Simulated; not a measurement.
# Ru3LuIr2, HSE06: a self-consistent calculation at fixed positions

Program: an electronic-structure code (development build), plane waves with its own PAW datasets. The cell is a known structure type with other elements put in, at an estimated volume. It was generated, and needn't be a real material.

## Input

Lengths are in Å, energies in eV and positions fractional. Keys for the starting density, mixing and convergence are left out.

```yaml
crystal:
  lattice:
    - [2.916026, 5.050703, 0.0]
    - [-2.916026, 5.050703, 0.0]
    - [0.0, 0.0, 3.233953]
  atoms:
    - { symbol: Ru, position: [0.5, 0.5, 0.5] }
    - { symbol: Ru, position: [0.5, 0.0, 0.5] }
    - { symbol: Ru, position: [0.0, 0.5, 0.5] }
    - { symbol: Lu, position: [0.0, 0.0, 0.0] }
    - { symbol: Ir, position: [0.3333, 0.3334, 0.0] }
    - { symbol: Ir, position: [0.6666, 0.6667, 0.0] }
kpoints:
  mp_grid: { grid: [2, 2, 4], shift: [0, 0, 0] }
magnetization:
  spin_polarized: false
scf:
  occupations: { method: fermi_dirac }
hamiltonian:
  pseudopotentials: { kind: paw }
  xc: hse06
basis:
  ecutwfc: 420
```

## Result

The hybrid ran on the mesh above. Its free energy and density were then corrected to a 4×4×6 mesh, by adding the change that a PBE run showed between the two meshes.

- Free energy: -56241.2997 eV per cell, -9373.5500 eV per atom (its zero depends on the PAW datasets)
- Valence electrons: 107
- k-points at the start of the run: 9
- Spin: not polarised

Electrons near each atom are the smooth valence density's integral over a sphere (radii in Å: Ru 1.40, Lu 1.40, Ir 1.40). The spheres may overlap, only waves up to 11 Å⁻¹ are summed, and the values aren't ionic charges.

| Atom | Electrons |
|---|---|
| Ru 1 | 15.94 |
| Ru 2 | 15.95 |
| Ru 3 | 15.95 |
| Lu 4 | 22.72 |
| Ir 5 | 17.03 |
| Ir 6 | 17.03 |

Long-wave Fourier components of the smooth valence density, as its integral over the cell times exp(-iG·r), in electrons:

| h k l | d, Å | Re | Im |
|---|---|---|---|
| 0 1 0 | 5.051 | -5.80 | 0.00 |
| 1 0 0 | 5.051 | -5.80 | 0.00 |
| 1 1 0 | 5.051 | -5.79 | 0.00 |
| 0 0 1 | 3.234 | 8.23 | 0.00 |
| 1 -1 0 | 2.916 | 26.7 | 0.01 |
| 1 2 0 | 2.916 | 26.7 | -0.01 |
| 2 1 0 | 2.916 | 26.7 | 0.01 |
| 0 1 1 | 2.724 | 15.9 | 0.00 |
| 0 1 -1 | 2.724 | 15.9 | 0.00 |
| 1 0 1 | 2.724 | 15.9 | 0.00 |
| 1 0 -1 | 2.724 | 15.9 | 0.00 |
| 1 1 1 | 2.724 | 15.9 | 0.00 |
| 1 1 -1 | 2.724 | 15.9 | 0.00 |
| 0 2 0 | 2.525 | 31.3 | 0.01 |

This state isn't known to be the ground state.
